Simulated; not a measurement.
# Hg3Ru3, r2SCAN: a self-consistent calculation at fixed positions

Program: an electronic-structure code (development build), plane waves with its own PAW datasets. The cell is a known structure type with other elements put in, at an estimated volume. It was generated, and needn't be a real material.

## Input

Lengths are in Å, energies in eV and positions fractional. Keys for the starting density, mixing and convergence are left out.

```yaml
crystal:
  lattice:
    - [3.948612, 0.0, 0.0]
    - [-1.974306, 3.419603, 0.0]
    - [0.0, 0.0, 9.048507]
  atoms:
    - { symbol: Hg, position: [0.33333, 0.33333, 0.0] }
    - { symbol: Hg, position: [0.66667, 0.0, 0.66667] }
    - { symbol: Hg, position: [0.0, 0.66667, 0.33333] }
    - { symbol: Ru, position: [0.33333, 0.33333, 0.5] }
    - { symbol: Ru, position: [0.66667, 0.0, 0.16667] }
    - { symbol: Ru, position: [0.0, 0.66667, 0.83333] }
kpoints:
  mp_grid: { grid: [5, 5, 2], shift: [0.0, 0.0, 0.0] }
magnetization:
  spin_polarized: false
scf:
  occupations: { method: fermi_dirac }
  lower_state_search: "off"
hamiltonian:
  pseudopotentials: { kind: paw }
  xc: r2scan
basis:
  ecutwfc: 500
```

## Result

- Free energy: -59148.1541 eV per cell, -9858.0257 eV per atom (its zero depends on the PAW datasets)
- Energy extrapolated to zero smearing: -59147.9558 eV per cell
- Valence electrons: 108
- k-points at the start of the run: 10
- Spin: not polarised

Electrons near each atom are the smooth valence density's integral over a sphere (radii in Å: Hg 1.40, Ru 1.40). The spheres may overlap, only waves up to 11 Å⁻¹ are summed, and the values aren't ionic charges.

| Atom | Electrons |
|---|---|
| Hg 1 | 18.77 |
| Hg 2 | 18.77 |
| Hg 3 | 18.77 |
| Ru 4 | 14.88 |
| Ru 5 | 14.88 |
| Ru 6 | 14.88 |

Long-wave Fourier components of the smooth valence density, as its integral over the cell times exp(-iG·r), in electrons:

| h k l | d, Å | Re | Im |
|---|---|---|---|
| 0 1 -1 | 3.199 | -4.42 | -7.66 |
| 1 0 1 | 3.199 | -4.42 | -7.66 |
| 1 -1 -1 | 3.199 | 8.84 | 0.00 |
| 0 0 3 | 3.016 | 8.54 | 0.00 |
| 0 1 2 | 2.728 | -30.3 | -52.5 |
| 1 0 -2 | 2.728 | -30.3 | -52.5 |
| 1 -1 2 | 2.728 | 60.6 | 0.00 |
| 2 -1 0 | 1.974 | -20.0 | -34.6 |
| 1 1 0 | 1.974 | -20.0 | 34.6 |
| 1 -2 0 | 1.974 | -20.0 | 34.6 |
| 0 1 -4 | 1.887 | -18.5 | -32.0 |
| 1 0 4 | 1.887 | -18.5 | -32.0 |
| 1 -1 -4 | 1.887 | 37.0 | 0.00 |
| 0 2 1 | 1.680 | -2.20 | 3.81 |

This state isn't known to be the ground state.
